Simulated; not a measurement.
# Pb5Mg, r2SCAN: a self-consistent calculation at fixed positions

Program: an electronic-structure code (development build), plane waves with its own PAW datasets. The system is an isolated atom, molecule or cluster in a periodic box.

## Input

Lengths are in Å, energies in eV and positions fractional. Keys for the starting density, mixing and convergence are left out.

```yaml
crystal:
  lattice:
    - [14.854561, 0.0, 0.0]
    - [0.0, 13.656756, 0.0]
    - [0.0, 0.0, 13.337859]
  atoms:
    - { symbol: Pb, position: [0.392534825, 0.612204207, 0.621412342] }
    - { symbol: Pb, position: [0.662838517, 0.633266799, 0.421367528] }
    - { symbol: Mg, position: [0.501586793, 0.541968171, 0.482476043] }
    - { symbol: Pb, position: [0.488161274, 0.398059069, 0.62449851] }
    - { symbol: Pb, position: [0.449840459, 0.366733201, 0.380205513] }
    - { symbol: Pb, position: [0.337161483, 0.579090261, 0.37550149] }
kpoints:
  mp_grid: { grid: [1, 1, 1], shift: [0.0, 0.0, 0.0] }
magnetization:
  spin_polarized: false
scf:
  occupations: { method: gaussian, width: 0.0139 }
  lower_state_search: "off"
hamiltonian:
  pseudopotentials: { kind: paw }
  xc: r2scan
basis:
  ecutwfc: 500
```

## Result

- Free energy: -61522.8610 eV per cell, -10253.8102 eV per atom (its zero depends on the PAW datasets)
- Energy extrapolated to zero smearing: -61522.8589 eV per cell
- Valence electrons: 80
- k-points at the start of the run: 1
- Spin: not polarised

Electrons near each atom are the smooth valence density's integral over a sphere (radii in Å: Pb 1.40, Mg 1.40). The spheres may overlap, only waves up to 11 Å⁻¹ are summed, and the values aren't ionic charges.

| Atom | Electrons |
|---|---|
| Pb 1 | 11.97 |
| Pb 2 | 11.86 |
| Mg 3 | 9.15 |
| Pb 4 | 11.96 |
| Pb 5 | 11.93 |
| Pb 6 | 11.92 |

Long-wave Fourier components of the smooth valence density, as its integral over the cell times exp(-iG·r), in electrons:

| h k l | d, Å | Re | Im |
|---|---|---|---|
| 1 0 0 | 14.855 | -61.0 | -13.6 |
| 0 1 0 | 13.657 | -60.4 | 9.62 |
| 0 0 1 | 13.338 | -60.2 | -7.35 |
| 1 1 0 | 10.054 | 45.2 | 11.6 |
| 1 -1 0 | 10.054 | 47.6 | 12.3 |
| 1 0 1 | 9.924 | 47.1 | 8.92 |
| 1 0 -1 | 9.924 | 45.1 | 6.28 |
| 0 1 1 | 9.542 | 47.8 | -3.85 |
| 0 1 -1 | 9.542 | 43.6 | -13.9 |
| 1 1 1 | 8.028 | -32.4 | -0.47 |
| 1 1 -1 | 8.028 | -34.1 | -10.2 |
| 1 -1 1 | 8.028 | -37.8 | -14.5 |
| 1 -1 -1 | 8.028 | -37.4 | -3.20 |
| 2 0 0 | 7.427 | 23.1 | 21.0 |

This state isn't known to be the ground state.
